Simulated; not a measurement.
# Sr3Sb4Li4, PBE: a self-consistent calculation at fixed positions

Program: an electronic-structure code (development build), plane waves with its own PAW datasets. The cell is a slab in vacuum. It was generated, and needn't be a real material.

## Input

Lengths are in Å, energies in eV and positions fractional. Keys for the starting density, mixing and convergence are left out.

```yaml
crystal:
  lattice:
    - [4.89799, 0.0, 0.0]
    - [2.763199, -9.049181, 0.0]
    - [0.0, 0.0, 23.54530558]
  atoms:
    - { symbol: Sr, position: [0.5479, 0.901912, 0.42355264] }
    - { symbol: Sb, position: [0.104271, 0.791424, 0.52439269] }
    - { symbol: Sb, position: [0.164987, 0.659152, 0.63899386] }
    - { symbol: Sb, position: [0.389271, 0.257263, 0.49130564] }
    - { symbol: Sb, position: [0.705963, 0.546159, 0.36100615] }
    - { symbol: Sr, position: [0.548668, 0.913992, 0.62231653] }
    - { symbol: Sr, position: [0.760481, 0.511073, 0.54332389] }
    - { symbol: Li, position: [0.968028, 0.113846, 0.53933204] }
    - { symbol: Li, position: [0.257162, 0.523238, 0.428719] }
    - { symbol: Li, position: [0.860958, 0.278176, 0.43166197] }
    - { symbol: Li, position: [0.325206, 0.308732, 0.62594488] }
kpoints:
  mp_grid: { grid: [4, 2, 1], shift: [0.0, 0.0, 0.0] }
magnetization:
  spin_polarized: false
scf:
  occupations: { method: fermi_dirac }
  lower_state_search: "off"
hamiltonian:
  pseudopotentials: { kind: paw }
  xc: pbe
efield:
  axis: 3
  dipole_correction: true
basis:
  ecutwfc: 420
```

## Result

- Free energy: -37393.5378 eV per cell, -3399.4125 eV per atom (its zero depends on the PAW datasets)
- Energy extrapolated to zero smearing: -37393.4251 eV per cell
- Valence electrons: 102
- k-points at the start of the run: 6
- Spin: not polarised

Electrons near each atom are the smooth valence density's integral over a sphere (radii in Å: Sr 1.40, Sb 1.40, Li 1.40). The spheres may overlap, only waves up to 11 Å⁻¹ are summed, and the values aren't ionic charges.

| Atom | Electrons |
|---|---|
| Sr 1 | 7.93 |
| Sb 2 | 13.12 |
| Sb 3 | 13.07 |
| Sb 4 | 13.12 |
| Sb 5 | 12.97 |
| Sr 6 | 7.98 |
| Sr 7 | 7.98 |
| Li 8 | 2.52 |
| Li 9 | 2.56 |
| Li 10 | 2.57 |
| Li 11 | 2.35 |

Long-wave Fourier components of the smooth valence density, as its integral over the cell times exp(-iG·r), in electrons:

| h k l | d, Å | Re | Im |
|---|---|---|---|
| 0 0 1 | 23.545 | -84.1 | 6.67 |
| 0 0 2 | 11.773 | 42.8 | -9.17 |
| 0 1 0 | 9.049 | -14.7 | 19.1 |
| 0 1 1 | 8.447 | 0.50 | -6.29 |
| 0 1 -1 | 8.447 | 17.4 | -18.2 |
| 0 0 3 | 7.848 | -4.93 | 6.65 |
| 0 1 2 | 7.175 | 15.2 | -9.85 |
| 0 1 -2 | 7.175 | -8.64 | 3.32 |
| 0 1 3 | 5.929 | -21.3 | 17.2 |
| 0 1 -3 | 5.929 | -2.54 | 15.1 |
| 0 0 4 | 5.886 | -9.54 | -1.96 |
| 0 1 4 | 4.934 | 14.9 | -11.7 |
| 0 1 -4 | 4.934 | 5.93 | -25.1 |
| 1 1 0 | 4.767 | -4.22 | 5.99 |

This state isn't known to be the ground state.
